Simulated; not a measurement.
# Pb4Nd4, PBE +U: a self-consistent calculation at fixed positions

Program: an electronic-structure code (development build), plane waves with its own PAW datasets. The cell is a known structure type with other elements put in, at an estimated volume. It was generated, and needn't be a real material.

## Input

Lengths are in Å, energies in eV and positions fractional. Keys for the starting density, mixing and convergence are left out.

```yaml
crystal:
  lattice:
    - [4.77466324, 4.77466324, 0.0]
    - [7.16199436, 2.38733112, -5.48372027]
    - [2.38733112, 7.16199436, -5.48372027]
  atoms:
    - { symbol: Pb, position: [0.0, 0.5, 0.5] }
    - { symbol: Pb, position: [0.5, 0.0, 0.0] }
    - { symbol: Pb, position: [0.25, 0.5, 0.0] }
    - { symbol: Pb, position: [0.75, 0.0, 0.5] }
    - { symbol: Nd, position: [0.0, 0.0, 0.0], spin: 3.0 }
    - { symbol: Nd, position: [0.5, 0.5, 0.5], spin: -3.0 }
    - { symbol: Nd, position: [0.25, 0.0, 0.5], spin: 3.0 }
    - { symbol: Nd, position: [0.75, 0.5, 0.0], spin: -3.0 }
kpoints:
  mp_grid: { grid: [4, 3, 3], shift: [0.5, 0.0, 0.0] }
magnetization:
  spin_polarized: true
scf:
  occupations: { method: fermi_dirac }
hamiltonian:
  pseudopotentials: { kind: paw }
  xc: pbe
  hubbard:
    projectors: all-electron-ortho-atomic
    sites: [{ species: Nd, l: f, u_eff: 5.78 }]
basis:
  ecutwfc: 420
```

## Result

- Free energy: -76950.9533 eV per cell, -9618.8692 eV per atom (its zero depends on the PAW datasets)
- Energy extrapolated to zero smearing: -76950.8755 eV per cell
- Valence electrons: 112
- k-points at the start of the run: 18 (the crystal's symmetry wasn't imposed)
- Spin: collinear
- Total spin moment of the cell: about 0.0 μB

Electrons near each atom are the smooth valence density's integral over a sphere (radii in Å: Pb 1.40, Nd 1.40). The spheres may overlap, only waves up to 11 Å⁻¹ are summed, and the values aren't ionic charges. The spin moments are the program's own, from other spheres that don't overlap.

| Atom | Electrons | Spin moment, μB |
|---|---|---|
| Pb 1 | 12.09 | 0.00 |
| Pb 2 | 12.09 | 0.00 |
| Pb 3 | 12.09 | 0.00 |
| Pb 4 | 12.09 | 0.00 |
| Nd 5 | 11.44 | 3.14 |
| Nd 6 | 11.44 | -3.14 |
| Nd 7 | 11.44 | 3.14 |
| Nd 8 | 11.44 | -3.14 |

Long-wave Fourier components of the smooth valence density, as its integral over the cell times exp(-iG·r), in electrons:

| h k l | d, Å | Re | Im |
|---|---|---|---|
| 1 0 1 | 4.378 | -1.72 | -1.71 |
| 1 1 0 | 4.378 | -1.71 | 1.72 |
| 1 1 2 | 4.378 | -1.72 | 1.72 |
| 1 2 1 | 4.378 | -1.71 | -1.72 |
| 1 0 -1 | 2.903 | -2.20 | -2.18 |
| 1 -1 0 | 2.903 | -2.17 | 2.18 |
| 1 2 3 | 2.903 | -2.18 | -2.19 |
| 1 3 2 | 2.903 | -2.20 | 2.19 |
| 2 1 1 | 2.875 | 52.8 | 0.01 |
| 0 0 2 | 2.875 | 52.8 | -0.01 |
| 0 2 0 | 2.875 | 52.8 | -0.01 |
| 2 3 3 | 2.875 | 52.8 | -0.01 |
| 0 2 2 | 2.742 | 50.2 | -0.01 |
| 2 1 3 | 2.387 | 40.6 | 0.00 |

This state isn't known to be the ground state. An open f shell has many self-consistent states, and a run often ends in a higher one.
